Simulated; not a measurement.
# Cr4O6, a composed functional: a self-consistent calculation at fixed positions

Program: an electronic-structure code (development build), plane waves with its own PAW datasets. The cell is strained, with displaced atoms. It was generated, and needn't be a real material.

## Input

Lengths are in Å, energies in eV and positions fractional. Keys for the starting density, mixing and convergence are left out.

```yaml
crystal:
  lattice:
    - [5.25322308, -0.00067241, 0.00133603]
    - [3.0125703, 4.30304572, 0.00264659]
    - [3.01393945, 1.56998889, 4.00869489]
  atoms:
    - { symbol: Cr, position: [0.09315707, 0.11302226, 0.11047184] }
    - { symbol: Cr, position: [0.39772236, 0.42421087, 0.38532971] }
    - { symbol: Cr, position: [0.89892511, 0.87891227, 0.919827] }
    - { symbol: Cr, position: [0.59819871, 0.56871455, 0.62227856] }
    - { symbol: O, position: [0.7072828, 0.78523193, 0.25492188] }
    - { symbol: O, position: [0.26128115, 0.68908711, 0.78631447] }
    - { symbol: O, position: [0.79576181, 0.25156236, 0.70635193] }
    - { symbol: O, position: [0.31226451, 0.18796455, 0.73462811] }
    - { symbol: O, position: [0.75198533, 0.30116693, 0.19893707] }
    - { symbol: O, position: [0.21241965, 0.74825882, 0.28362568] }
kpoints:
  mp_grid: { grid: [3, 3, 3], shift: [0, 0, 0] }
magnetization:
  spin_polarized: false
scf:
  occupations: { method: fermi_dirac, width: 0.0405 }
hamiltonian:
  pseudopotentials: { kind: paw }
  xc:
    exchange: pbe
    correlation: pbe
    exx: [{ coeff: 0.279, omega: 0.924 }, { coeff: 0.134 }]
basis:
  ecutwfc: 420
```

## Result

The hybrid ran on the mesh above. Its free energy and density were then corrected to a 5×5×5 mesh, by adding the change that a PBE run showed between the two meshes.

- Free energy: -16871.7991 eV per cell, -1687.1799 eV per atom (its zero depends on the PAW datasets)
- Valence electrons: 92
- k-points at the start of the run: 14
- Spin: not polarised

Electrons near each atom are the smooth valence density's integral over a sphere (radii in Å: Cr 1.40, O 0.95). The spheres may overlap, only waves up to 11 Å⁻¹ are summed, and the values aren't ionic charges.

| Atom | Electrons |
|---|---|
| Cr 1 | 18.81 |
| Cr 2 | 19.74 |
| Cr 3 | 18.95 |
| Cr 4 | 20.10 |
| O 5 | 6.72 |
| O 6 | 6.84 |
| O 7 | 6.93 |
| O 8 | 6.38 |
| O 9 | 6.82 |
| O 10 | 6.99 |

Long-wave Fourier components of the smooth valence density, as its integral over the cell times exp(-iG·r), in electrons:

| h k l | d, Å | Re | Im |
|---|---|---|---|
| 1 1 1 | 4.445 | -2.26 | 0.41 |
| 1 0 0 | 4.008 | -0.73 | 0.34 |
| 0 0 1 | 4.007 | 1.58 | -1.26 |
| 0 1 0 | 4.006 | -3.97 | 0.10 |
| 0 1 1 | 3.556 | 21.2 | 0.29 |
| 1 0 1 | 3.555 | 20.4 | -0.85 |
| 1 1 0 | 3.553 | 23.2 | 0.03 |
| 1 1 2 | 2.612 | -35.8 | 1.85 |
| 2 1 1 | 2.611 | -34.6 | 0.08 |
| 1 2 1 | 2.611 | -33.1 | -1.61 |
| 1 -1 0 | 2.426 | 23.9 | -0.36 |
| 1 0 -1 | 2.426 | 24.6 | 3.48 |
| 0 1 -1 | 2.425 | 23.0 | 2.41 |
| 1 2 2 | 2.252 | 2.34 | 2.36 |

This state isn't known to be the ground state.
